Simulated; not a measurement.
# O8Re2Bi2, PBE: a self-consistent calculation at fixed positions

Program: an electronic-structure code (development build), plane waves with its own PAW datasets. The cell is a slab in vacuum. It was generated, and needn't be a real material.

## Input

Lengths are in Å, energies in eV and positions fractional. Keys for the starting density, mixing and convergence are left out.

```yaml
crystal:
  lattice:
    - [5.634749, 0.0, 0.0]
    - [0.016077, -7.843222, 0.0]
    - [0.0, 0.0, 20.61069727]
  atoms:
    - { symbol: O, position: [0.523573, 0.55866, 0.49560727] }
    - { symbol: O, position: [0.020347, 0.284126, 0.57388196] }
    - { symbol: O, position: [0.497468, 0.274196, 0.56452178] }
    - { symbol: O, position: [0.987855, 0.566027, 0.49493002] }
    - { symbol: Re, position: [0.747646, 0.767306, 0.51819656] }
    - { symbol: Re, position: [0.23376, 0.080802, 0.54800476] }
    - { symbol: Bi, position: [0.723545, 0.340433, 0.47635822] }
    - { symbol: Bi, position: [0.259607, 0.50462, 0.57902239] }
    - { symbol: O, position: [0.731307, 0.819143, 0.42097761] }
    - { symbol: O, position: [0.276148, 0.167794, 0.4555775] }
    - { symbol: O, position: [0.994704, 0.904818, 0.52784759] }
    - { symbol: O, position: [0.516956, 0.906363, 0.52608087] }
kpoints:
  mp_grid: { grid: [3, 3, 1], shift: [0.5, 0.5, 0.0] }
magnetization:
  spin_polarized: false
scf:
  occupations: { method: fermi_dirac }
hamiltonian:
  pseudopotentials: { kind: paw }
  xc: pbe
basis:
  ecutwfc: 420
efield:
  axis: 3
  dipole_correction: true
```

## Result

- Free energy: -51057.4258 eV per cell, -4254.7855 eV per atom (its zero depends on the PAW datasets)
- Energy extrapolated to zero smearing: -51057.2766 eV per cell
- Valence electrons: 108
- k-points at the start of the run: 5
- Spin: not polarised

Electrons near each atom are the smooth valence density's integral over a sphere (radii in Å: O 0.95, Re 1.40, Bi 1.40). The spheres may overlap, only waves up to 11 Å⁻¹ are summed, and the values aren't ionic charges.

| Atom | Electrons |
|---|---|
| O 1 | 5.67 |
| O 2 | 5.59 |
| O 3 | 5.60 |
| O 4 | 5.57 |
| Re 5 | 14.63 |
| Re 6 | 13.57 |
| Bi 7 | 12.62 |
| Bi 8 | 12.68 |
| O 9 | 5.36 |
| O 10 | 5.41 |
| O 11 | 5.79 |
| O 12 | 5.81 |

Long-wave Fourier components of the smooth valence density, as its integral over the cell times exp(-iG·r), in electrons:

| h k l | d, Å | Re | Im |
|---|---|---|---|
| 0 0 1 | 20.611 | -102 | 12.9 |
| 0 0 2 | 10.305 | 84.8 | -22.7 |
| 0 1 0 | 7.843 | -4.98 | -4.28 |
| 0 1 1 | 7.330 | 7.93 | 0.85 |
| 0 1 -1 | 7.330 | 0.35 | 5.95 |
| 0 0 3 | 6.870 | -61.4 | 27.3 |
| 0 1 2 | 6.241 | -8.04 | 2.39 |
| 0 1 -2 | 6.241 | 3.94 | -4.28 |
| 1 0 0 | 5.635 | -3.15 | 0.98 |
| 1 0 1 | 5.435 | 13.8 | -1.21 |
| 1 0 -1 | 5.435 | -7.60 | -3.46 |
| 0 1 3 | 5.168 | 5.31 | -3.99 |
| 0 1 -3 | 5.168 | -5.77 | -1.24 |
| 0 0 4 | 5.153 | 37.2 | -26.6 |

This state isn't known to be the ground state.
